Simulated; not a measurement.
# Ni4Au2, PBE: a self-consistent calculation at fixed positions

Program: an electronic-structure code (development build), plane waves with its own PAW datasets. The cell is a known structure type with other elements put in, at an estimated volume. It was generated, and needn't be a real material.

## Input

Lengths are in Å, energies in eV and positions fractional. Keys for the starting density, mixing and convergence are left out.

```yaml
crystal:
  lattice:
    - [0.0, 3.241334, 3.241334]
    - [3.241334, 0.0, 3.241334]
    - [3.241334, 3.241334, 0.0]
  atoms:
    - { symbol: Ni, position: [0.625, 0.625, 0.625] }
    - { symbol: Ni, position: [0.125, 0.625, 0.625] }
    - { symbol: Ni, position: [0.625, 0.625, 0.125] }
    - { symbol: Ni, position: [0.625, 0.125, 0.625] }
    - { symbol: Au, position: [0.0, 0.0, 0.0] }
    - { symbol: Au, position: [0.25, 0.25, 0.25] }
kpoints:
  mp_grid: { grid: [5, 5, 5], shift: [0.0, 0.0, 0.0] }
magnetization:
  spin_polarized: false
scf:
  occupations: { method: gaussian, width: 0.0509 }
  lower_state_search: "off"
hamiltonian:
  pseudopotentials: { kind: paw }
  xc: pbe
basis:
  ecutwfc: 420
```

## Result

- Free energy: -49655.8272 eV per cell, -8275.9712 eV per atom (its zero depends on the PAW datasets)
- Energy extrapolated to zero smearing: -49655.8187 eV per cell
- Valence electrons: 110
- k-points at the start of the run: 10
- Spin: not polarised

Electrons near each atom are the smooth valence density's integral over a sphere (radii in Å: Ni 1.38, Au 1.40). The spheres may overlap, only waves up to 11 Å⁻¹ are summed, and the values aren't ionic charges.

| Atom | Electrons |
|---|---|
| Ni 1 | 18.26 |
| Ni 2 | 18.26 |
| Ni 3 | 18.26 |
| Ni 4 | 18.26 |
| Au 5 | 18.26 |
| Au 6 | 18.26 |

Long-wave Fourier components of the smooth valence density, as its integral over the cell times exp(-iG·r), in electrons:

| h k l | d, Å | Re | Im |
|---|---|---|---|
| 1 1 1 | 3.743 | -7.34 | -7.34 |
| 0 0 1 | 3.743 | -7.34 | 7.34 |
| 0 1 0 | 3.743 | -7.34 | 7.34 |
| 1 0 0 | 3.743 | -7.34 | 7.34 |
| 0 1 -1 | 2.292 | 17.3 | 0.00 |
| 1 0 -1 | 2.292 | 17.3 | 0.00 |
| 1 1 2 | 2.292 | 17.3 | 0.00 |
| 1 2 1 | 2.292 | 17.3 | 0.00 |
| 1 -1 0 | 2.292 | 17.3 | 0.00 |
| 2 1 1 | 2.292 | 17.3 | 0.00 |
| 0 1 2 | 1.955 | 21.3 | 21.3 |
| 0 2 1 | 1.955 | 21.3 | 21.3 |
| 1 0 2 | 1.955 | 21.3 | 21.3 |
| 1 2 0 | 1.955 | 21.3 | 21.3 |

This state isn't known to be the ground state.
